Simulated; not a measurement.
# O8V4, a composed functional: a self-consistent calculation at fixed positions

Program: an electronic-structure code (development build), plane waves with its own PAW datasets. The cell matches entry 1521122 of the Crystallography Open Database, at 1.000 times its volume per atom.

## Input

Lengths are in Å, energies in eV and positions fractional. Keys for the starting density, mixing and convergence are left out.

```yaml
crystal:
  lattice:
    - [4.5415, 2.8815, 0.0]
    - [4.5415, -2.8815, 0.0]
    - [0.02373, 0.0, -4.53194]
  atoms:
    - { symbol: O, position: [0.122, 0.122, 0.221] }
    - { symbol: O, position: [0.878, 0.878, 0.779] }
    - { symbol: V, position: [0.265, 0.735, 0.0] }
    - { symbol: V, position: [0.735, 0.265, 0.0] }
    - { symbol: V, position: [0.24, 0.24, 0.493] }
    - { symbol: V, position: [0.76, 0.76, 0.507] }
    - { symbol: O, position: [0.371, 0.901, 0.693] }
    - { symbol: O, position: [0.099, 0.629, 0.307] }
    - { symbol: O, position: [0.629, 0.099, 0.307] }
    - { symbol: O, position: [0.901, 0.371, 0.693] }
    - { symbol: O, position: [0.608, 0.608, 0.202] }
    - { symbol: O, position: [0.392, 0.392, 0.798] }
kpoints:
  mp_grid: { grid: [4, 4, 4], shift: [0.5, 0.5, 0.0] }
magnetization:
  spin_polarized: false
scf:
  occupations: { method: fermi_dirac }
  lower_state_search: "off"
hamiltonian:
  pseudopotentials: { kind: paw }
  xc: { exchange: r2scan, correlation: pbesol }
basis:
  ecutwfc: 500
```

## Result

- Free energy: -16251.5958 eV per cell, -1354.2996 eV per atom (its zero depends on the PAW datasets)
- Energy extrapolated to zero smearing: -16251.4912 eV per cell
- Valence electrons: 100
- k-points at the start of the run: 22
- Spin: not polarised

Electrons near each atom are the smooth valence density's integral over a sphere (radii in Å: O 0.95, V 1.40). The spheres may overlap, only waves up to 11 Å⁻¹ are summed, and the values aren't ionic charges.

| Atom | Electrons |
|---|---|
| O 1 | 5.85 |
| O 2 | 5.85 |
| V 3 | 13.19 |
| V 4 | 13.19 |
| V 5 | 13.91 |
| V 6 | 13.91 |
| O 7 | 5.80 |
| O 8 | 5.80 |
| O 9 | 5.80 |
| O 10 | 5.80 |
| O 11 | 5.80 |
| O 12 | 5.80 |

Long-wave Fourier components of the smooth valence density, as its integral over the cell times exp(-iG·r), in electrons:

| h k l | d, Å | Re | Im |
|---|---|---|---|
| 1 1 0 | 4.541 | -0.10 | 0.00 |
| 0 0 1 | 4.532 | -2.36 | 0.00 |
| 0 1 1 | 3.321 | -4.46 | 0.00 |
| 1 0 1 | 3.321 | -4.46 | 0.00 |
| 0 1 -1 | 3.312 | -3.93 | 0.00 |
| 1 0 -1 | 3.312 | -3.93 | 0.00 |
| 1 1 1 | 3.216 | 34.7 | 0.00 |
| 1 1 -1 | 3.200 | 35.8 | 0.00 |
| 1 -1 0 | 2.881 | 0.56 | 0.00 |
| 1 2 0 | 2.680 | -7.48 | 0.00 |
| 2 1 0 | 2.680 | -7.48 | 0.00 |
| 0 2 0 | 2.433 | -23.3 | 0.00 |
| 2 0 0 | 2.433 | -23.3 | 0.00 |
| 1 -1 1 | 2.432 | -18.5 | 0.00 |

This state isn't known to be the ground state.
